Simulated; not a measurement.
# SSn, PBE: a self-consistent calculation at fixed positions

Program: an electronic-structure code (development build), plane waves with its own PAW datasets. The cell is a crystal's, with a point defect. It was generated, and needn't be a real material.

## Input

Lengths are in Å, energies in eV and positions fractional. Keys for the starting density, mixing and convergence are left out.

```yaml
crystal:
  lattice:
    - [1.727372, 2.985429, -0.024844]
    - [-1.737264, 2.99114, -0.057694]
    - [0.048706, -0.070657, 5.183598]
  atoms:
    - { symbol: S, position: [0.345358, 0.334836, 0.285023] }
    - { symbol: Sn, position: [0.994693, 0.982861, 0.979301] }
kpoints:
  mp_grid: { grid: [6, 6, 4], shift: [0.0, 0.5, 0.0] }
magnetization:
  spin_polarized: false
scf:
  occupations: { method: fermi_dirac }
  lower_state_search: "off"
hamiltonian:
  pseudopotentials: { kind: paw }
  xc: pbe
basis:
  ecutwfc: 420
```

## Result

- Free energy: -6926.7419 eV per cell, -3463.3709 eV per atom (its zero depends on the PAW datasets)
- Energy extrapolated to zero smearing: -6926.7418 eV per cell
- Valence electrons: 20
- k-points at the start of the run: 72
- Spin: not polarised

Electrons near each atom are the smooth valence density's integral over a sphere (radii in Å: S 1.32, Sn 1.40). The spheres may overlap, only waves up to 11 Å⁻¹ are summed, and the values aren't ionic charges.

| Atom | Electrons |
|---|---|
| S 1 | 5.34 |
| Sn 2 | 12.25 |

Long-wave Fourier components of the smooth valence density, as its integral over the cell times exp(-iG·r), in electrons:

| h k l | d, Å | Re | Im |
|---|---|---|---|
| 0 0 1 | 5.181 | 10.1 | -2.99 |
| 0 1 0 | 3.001 | 6.78 | -1.41 |
| 1 0 0 | 2.993 | 6.66 | -1.92 |
| 1 1 0 | 2.987 | 6.95 | 3.52 |
| 0 1 -1 | 2.631 | 9.14 | -0.89 |
| 1 1 -1 | 2.619 | 5.57 | -1.14 |
| 1 0 1 | 2.595 | 5.65 | 2.59 |
| 0 0 2 | 2.591 | 5.00 | 2.57 |
| 1 0 -1 | 2.589 | 8.85 | -1.52 |
| 0 1 1 | 2.563 | 5.40 | 2.95 |
| 1 1 1 | 2.558 | 8.58 | 2.40 |
| 0 1 -2 | 1.991 | 5.26 | -0.09 |
| 1 1 -2 | 1.984 | 5.68 | -1.17 |
| 1 0 2 | 1.961 | 5.46 | 1.91 |

This state isn't known to be the ground state.
